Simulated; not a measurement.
# P2Mo2Ca, r2SCAN: a self-consistent calculation at fixed positions

Program: an electronic-structure code (development build), plane waves with its own PAW datasets. The cell is a known structure type with other elements put in, at an estimated volume. It was generated, and needn't be a real material.

## Input

Lengths are in Å, energies in eV and positions fractional. Keys for the starting density, mixing and convergence are left out.

```yaml
crystal:
  lattice:
    - [0.0, 3.917457, 0.0]
    - [3.917457, 0.0, 0.0]
    - [1.958728, 1.958728, -5.073386]
  atoms:
    - { symbol: P, position: [0.3643, 0.3643, 0.2714] }
    - { symbol: P, position: [0.6357, 0.6357, 0.7286] }
    - { symbol: Mo, position: [0.75, 0.25, 0.5] }
    - { symbol: Mo, position: [0.25, 0.75, 0.5] }
    - { symbol: Ca, position: [0.0, 0.0, 0.0] }
kpoints:
  mp_grid: { grid: [5, 5, 4], shift: [0.0, 0.0, 0.5] }
magnetization:
  spin_polarized: false
scf:
  occupations: { method: fermi_dirac }
  lower_state_search: "off"
hamiltonian:
  pseudopotentials: { kind: paw }
  xc: r2scan
basis:
  ecutwfc: 500
```

## Result

- Free energy: -13277.3306 eV per cell, -2655.4661 eV per atom (its zero depends on the PAW datasets)
- Energy extrapolated to zero smearing: -13277.2964 eV per cell
- Valence electrons: 48
- k-points at the start of the run: 30
- Spin: not polarised

Electrons near each atom are the smooth valence density's integral over a sphere (radii in Å: P 1.39, Mo 1.40, Ca 1.40). The spheres may overlap, only waves up to 11 Å⁻¹ are summed, and the values aren't ionic charges.

| Atom | Electrons |
|---|---|
| P 1 | 5.57 |
| P 2 | 5.57 |
| Mo 3 | 13.49 |
| Mo 4 | 13.49 |
| Ca 5 | 8.58 |

Long-wave Fourier components of the smooth valence density, as its integral over the cell times exp(-iG·r), in electrons:

| h k l | d, Å | Re | Im |
|---|---|---|---|
| 0 0 1 | 5.073 | -15.6 | 0.00 |
| 1 0 1 | 3.655 | 3.18 | 0.00 |
| 0 1 0 | 3.655 | 3.18 | 0.00 |
| 0 1 1 | 3.655 | 3.18 | 0.00 |
| 1 0 0 | 3.655 | 3.18 | 0.00 |
| 1 1 1 | 2.770 | -6.03 | 0.00 |
| 1 -1 0 | 2.770 | -6.02 | 0.00 |
| 0 1 2 | 2.560 | 6.92 | 0.00 |
| 0 1 -1 | 2.560 | 6.92 | 0.00 |
| 1 0 2 | 2.560 | 6.92 | 0.00 |
| 1 0 -1 | 2.560 | 6.92 | 0.00 |
| 0 0 2 | 2.537 | 15.3 | 0.00 |
| 1 1 0 | 2.431 | 16.3 | 0.00 |
| 1 1 2 | 2.431 | 16.3 | 0.00 |

This state isn't known to be the ground state.
